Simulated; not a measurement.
# FeAlF5, r2SCAN +U: a self-consistent calculation at fixed positions

Program: an electronic-structure code (development build), plane waves with its own PAW datasets. The cell is strained, with displaced atoms. It was generated, and needn't be a real material.

## Input

Lengths are in Å, energies in eV and positions fractional. Keys for the starting density, mixing and convergence are left out.

```yaml
crystal:
  lattice:
    - [-0.037411, -0.020593, 3.656028]
    - [3.766551, -3.282321, 1.806905]
    - [3.754331, 3.222881, -1.885031]
  atoms:
    - { symbol: Fe, position: [0.993658, 0.020994, 0.023858] }
    - { symbol: Al, position: [0.010621, 0.508, 0.490169] }
    - { symbol: F, position: [0.005713, 0.742184, 0.724606] }
    - { symbol: F, position: [0.020629, 0.25859, 0.260429] }
    - { symbol: F, position: [0.460945, 0.517073, 0.47228] }
    - { symbol: F, position: [0.726884, 0.784869, 0.201679] }
    - { symbol: F, position: [0.331427, 0.21647, 0.774674] }
kpoints:
  mp_grid: { grid: [6, 4, 4], shift: [0.5, 0.5, 0.5] }
magnetization:
  spin_polarized: true
scf:
  occupations: { method: fermi_dirac }
hamiltonian:
  pseudopotentials: { kind: paw }
  xc: r2scan
  hubbard:
    projectors: all-electron-ortho-atomic
    sites: [{ species: Fe, l: d, u_eff: 3.12 }]
basis:
  ecutwfc: 500
```

## Result

- Free energy: -9081.9418 eV per cell, -1297.4203 eV per atom (its zero depends on the PAW datasets)
- Energy extrapolated to zero smearing: -9081.9418 eV per cell
- Valence electrons: 54
- k-points at the start of the run: 48
- Spin: collinear
- Total spin moment of the cell: about 4.0 μB

Electrons near each atom are the smooth valence density's integral over a sphere (radii in Å: Fe 1.40, Al 1.40, F 0.96). The spheres may overlap, only waves up to 11 Å⁻¹ are summed, and the values aren't ionic charges. The spin moments are the program's own, from other spheres that don't overlap.

| Atom | Electrons | Spin moment, μB |
|---|---|---|
| Fe 1 | 15.25 | 3.26 |
| Al 2 | 4.58 | 0.00 |
| F 3 | 6.80 | 0.01 |
| F 4 | 6.86 | 0.06 |
| F 5 | 6.85 | 0.00 |
| F 6 | 6.78 | 0.03 |
| F 7 | 6.77 | 0.03 |

Eigenvalues of the Hubbard occupation matrices (spin up; spin down):

- Fe 1 3d: 0.99 1.00 1.00 1.00 1.00; 0.03 0.03 0.04 0.09 0.99

Long-wave Fourier components of the smooth valence density, as its integral over the cell times exp(-iG·r), in electrons:

| h k l | d, Å | Re | Im |
|---|---|---|---|
| 0 1 0 | 4.949 | 7.76 | -0.97 |
| 0 0 1 | 4.872 | 7.15 | -3.00 |
| 0 1 1 | 3.760 | 18.8 | -2.77 |
| 1 0 -1 | 3.314 | 4.91 | 5.78 |
| 1 1 0 | 3.261 | 4.49 | 2.08 |
| 0 1 -1 | 3.242 | 18.7 | -1.20 |
| 1 1 -1 | 3.200 | 16.3 | -0.41 |
| 1 0 0 | 3.169 | 14.1 | -1.26 |
| 0 2 0 | 2.474 | -4.04 | -3.59 |
| 1 -1 -1 | 2.454 | -7.67 | 4.28 |
| 1 0 -2 | 2.449 | -5.90 | 5.91 |
| 0 0 2 | 2.436 | -3.80 | -3.48 |
| 1 2 0 | 2.424 | -5.46 | -1.45 |
| 1 1 1 | 2.393 | -7.37 | -3.20 |

This state isn't known to be the ground state.
